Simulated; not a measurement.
# Y4Lu2Ge4C2, a composed functional: a self-consistent calculation at fixed positions

Program: an electronic-structure code (development build), plane waves with its own PAW datasets. The cell is a known structure type with other elements put in, at an estimated volume, with no exact symmetry. It was generated, and needn't be a real material.

## Input

Lengths are in Å, energies in eV and positions fractional. Keys for the starting density, mixing and convergence are left out.

```yaml
crystal:
  lattice:
    - [7.20923696, 0.00393668, -0.14303785]
    - [0.00393668, 7.28687242, -0.09217338]
    - [-0.08633014, -0.05563138, 4.36687837]
  atoms:
    - { symbol: "Y", position: [0.161704, 0.664545, 0.493457] }
    - { symbol: "Y", position: [0.310526, 0.180197, 0.497397] }
    - { symbol: "Y", position: [0.822713, 0.319409, 0.524948] }
    - { symbol: "Y", position: [0.646529, 0.833072, 0.474714] }
    - { symbol: Lu, position: [0.013577, 0.000359, 0.032931] }
    - { symbol: Lu, position: [0.520491, 0.501083, 0.019497] }
    - { symbol: Ge, position: [0.624371, 0.108364, 0.001766] }
    - { symbol: Ge, position: [0.874825, 0.598331, 0.981882] }
    - { symbol: Ge, position: [0.358425, 0.856402, 0.997975] }
    - { symbol: Ge, position: [0.139891, 0.374073, 0.989857] }
    - { symbol: C, position: [0.016664, 0.011101, 0.508062] }
    - { symbol: C, position: [0.507805, 0.514766, 0.486854] }
kpoints:
  mp_grid: { grid: [3, 3, 4], shift: [0.0, 0.5, 0.5] }
magnetization:
  spin_polarized: false
scf:
  occupations: { method: gaussian, width: 0.0513 }
  lower_state_search: "off"
hamiltonian:
  pseudopotentials: { kind: paw }
  xc: { exchange: pbe, correlation: pbe }
basis:
  ecutwfc: 420
```

## Result

- Free energy: -62547.5284 eV per cell, -5212.2940 eV per atom (its zero depends on the PAW datasets)
- Energy extrapolated to zero smearing: -62547.5244 eV per cell
- Valence electrons: 158
- k-points at the start of the run: 18
- Spin: not polarised

Electrons near each atom are the smooth valence density's integral over a sphere (radii in Å: Y 1.40, Lu 1.40, Ge 1.40, C 1.06). The spheres may overlap, only waves up to 11 Å⁻¹ are summed, and the values aren't ionic charges.

| Atom | Electrons |
|---|---|
| Y 1 | 8.92 |
| Y 2 | 8.97 |
| Y 3 | 8.94 |
| Y 4 | 8.93 |
| Lu 5 | 23.33 |
| Lu 6 | 23.36 |
| Ge 7 | 13.09 |
| Ge 8 | 13.17 |
| Ge 9 | 13.17 |
| Ge 10 | 13.19 |
| C 11 | 3.71 |
| C 12 | 3.71 |

Long-wave Fourier components of the smooth valence density, as its integral over the cell times exp(-iG·r), in electrons:

| h k l | d, Å | Re | Im |
|---|---|---|---|
| 0 1 0 | 7.285 | -1.68 | -0.31 |
| 1 0 0 | 7.205 | 0.06 | -1.78 |
| 1 1 0 | 5.124 | 19.6 | -7.29 |
| 1 -1 0 | 5.122 | 17.2 | -1.30 |
| 0 0 1 | 4.363 | 50.4 | -5.22 |
| 1 0 -1 | 3.800 | 0.42 | -0.91 |
| 0 1 -1 | 3.786 | -3.13 | 4.46 |
| 0 1 1 | 3.702 | 0.13 | -2.74 |
| 1 0 1 | 3.668 | -0.73 | 1.29 |
| 0 2 0 | 3.643 | 32.6 | -0.88 |
| 2 0 0 | 3.603 | 25.6 | -11.4 |
| 1 1 -1 | 3.400 | 16.1 | 2.97 |
| 1 -1 -1 | 3.338 | 13.8 | 3.84 |
| 1 -1 1 | 3.305 | 15.2 | -10.8 |

This state isn't known to be the ground state.
